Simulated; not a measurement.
# Eu2Zn2, PBE: a self-consistent calculation at fixed positions

Program: an electronic-structure code (development build), plane waves with its own PAW datasets. The cell matches entry 1524569 of the Crystallography Open Database, at 0.964 times its volume per atom.

## Input

Lengths are in Å, energies in eV and positions fractional. Keys for the starting density, mixing and convergence are left out.

```yaml
crystal:
  lattice:
    - [7.52216269, 0.0, 0.0]
    - [0.0, 3.76108135, 0.0]
    - [0.0, 0.0, 3.76108135]
  atoms:
    - { symbol: Eu, position: [0.0, 0.0, 0.0], spin: 7.0 }
    - { symbol: Eu, position: [0.5, 0.0, 0.0], spin: -7.0 }
    - { symbol: Zn, position: [0.25, 0.5, 0.5], spin: 0.0 }
    - { symbol: Zn, position: [0.75, 0.5, 0.5], spin: 0.0 }
kpoints:
  mp_grid: { grid: [3, 5, 5], shift: [0.5, 0.5, 0.5] }
magnetization:
  spin_polarized: true
scf:
  occupations: { method: cold, width: 0.0275 }
  lower_state_search: "off"
hamiltonian:
  pseudopotentials: { kind: paw }
  xc: pbe
basis:
  ecutwfc: 420
```

## Result

- Free energy: -24172.1814 eV per cell, -6043.0453 eV per atom (its zero depends on the PAW datasets)
- Energy extrapolated to zero smearing: -24172.1814 eV per cell
- Valence electrons: 58
- k-points at the start of the run: 12
- Spin: collinear
- Total spin moment of the cell: about 0.0 μB

Electrons near each atom are the smooth valence density's integral over a sphere (radii in Å: Eu 1.40, Zn 1.40). The spheres may overlap, only waves up to 11 Å⁻¹ are summed, and the values aren't ionic charges. The spin moments are the program's own, from other spheres that don't overlap.

| Atom | Electrons | Spin moment, μB |
|---|---|---|
| Eu 1 | 14.79 | 6.79 |
| Eu 2 | 14.79 | -6.79 |
| Zn 3 | 11.13 | 0.00 |
| Zn 4 | 11.13 | 0.00 |

Long-wave Fourier components of the smooth valence density, as its integral over the cell times exp(-iG·r), in electrons:

| h k l | d, Å | Re | Im |
|---|---|---|---|
| 0 0 1 | 3.761 | 4.10 | 0.00 |
| 0 1 0 | 3.761 | 4.10 | 0.00 |
| 2 0 0 | 3.761 | 4.07 | 0.00 |
| 0 1 1 | 2.659 | 32.9 | 0.00 |
| 0 1 -1 | 2.659 | 32.9 | 0.00 |
| 2 0 1 | 2.659 | 33.0 | 0.00 |
| 2 0 -1 | 2.659 | 33.0 | 0.00 |
| 2 1 0 | 2.659 | 33.0 | 0.00 |
| 2 -1 0 | 2.659 | 33.0 | 0.00 |
| 2 1 1 | 2.171 | 0.24 | 0.00 |
| 2 1 -1 | 2.171 | 0.24 | 0.00 |
| 2 -1 1 | 2.171 | 0.24 | 0.00 |
| 2 -1 -1 | 2.171 | 0.24 | 0.00 |
| 0 0 2 | 1.881 | 22.9 | 0.00 |

This state isn't known to be the ground state.
